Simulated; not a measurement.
# PrB2Co3, PBE: a self-consistent calculation at fixed positions

Program: an electronic-structure code (development build), plane waves with its own PAW datasets. The cell is a known structure type with other elements put in, then strained and with its atoms displaced. It was generated, and needn't be a real material.

## Input

Lengths are in Å, energies in eV and positions fractional. Keys for the starting density, mixing and convergence are left out.

```yaml
crystal:
  lattice:
    - [2.521031, 4.457597, -0.032184]
    - [-2.563075, 4.481871, 0.058111]
    - [-0.054618, 0.009055, 3.093111]
  atoms:
    - { symbol: Pr, position: [0.997262, 0.011718, 0.006273] }
    - { symbol: B, position: [0.349449, 0.325741, 0.006056] }
    - { symbol: B, position: [0.663309, 0.663061, 0.013154] }
    - { symbol: Co, position: [0.512479, 0.49829, 0.497613] }
    - { symbol: Co, position: [0.50215, 0.003987, 0.511936] }
    - { symbol: Co, position: [0.006684, 0.483587, 0.51849] }
kpoints:
  mp_grid: { grid: [4, 4, 6], shift: [0.5, 0.5, 0.5] }
magnetization:
  spin_polarized: false
scf:
  occupations: { method: fermi_dirac }
  lower_state_search: "off"
hamiltonian:
  pseudopotentials: { kind: paw }
  xc: pbe
basis:
  ecutwfc: 420
```

## Result

- Free energy: -22627.1490 eV per cell, -3771.1915 eV per atom (its zero depends on the PAW datasets)
- Energy extrapolated to zero smearing: -22626.9794 eV per cell
- Valence electrons: 70
- k-points at the start of the run: 48
- Spin: not polarised

Electrons near each atom are the smooth valence density's integral over a sphere (radii in Å: Pr 1.40, B 1.15, Co 1.39). The spheres may overlap, only waves up to 11 Å⁻¹ are summed, and the values aren't ionic charges.

| Atom | Electrons |
|---|---|
| Pr 1 | 10.62 |
| B 2 | 2.87 |
| B 3 | 2.87 |
| Co 4 | 17.24 |
| Co 5 | 17.21 |
| Co 6 | 17.16 |

Long-wave Fourier components of the smooth valence density, as its integral over the cell times exp(-iG·r), in electrons:

| h k l | d, Å | Re | Im |
|---|---|---|---|
| 1 1 0 | 4.470 | -8.04 | -1.82 |
| 0 1 0 | 4.436 | -8.12 | -2.76 |
| 1 0 0 | 4.400 | -8.41 | 0.98 |
| 0 0 1 | 3.092 | -29.6 | 1.85 |
| 1 2 0 | 2.581 | -5.44 | 2.80 |
| 0 1 1 | 2.577 | 14.9 | 0.85 |
| 1 0 -1 | 2.563 | 14.6 | -1.02 |
| 2 1 0 | 2.560 | -5.23 | 0.61 |
| 1 1 1 | 2.549 | 14.6 | -1.68 |
| 1 -1 0 | 2.541 | -5.32 | 0.74 |
| 1 1 -1 | 2.536 | 14.6 | 3.28 |
| 0 1 -1 | 2.497 | 14.2 | 1.62 |
| 1 0 1 | 2.497 | 14.4 | 0.09 |
| 2 2 0 | 2.235 | 33.4 | -1.32 |

This state isn't known to be the ground state.
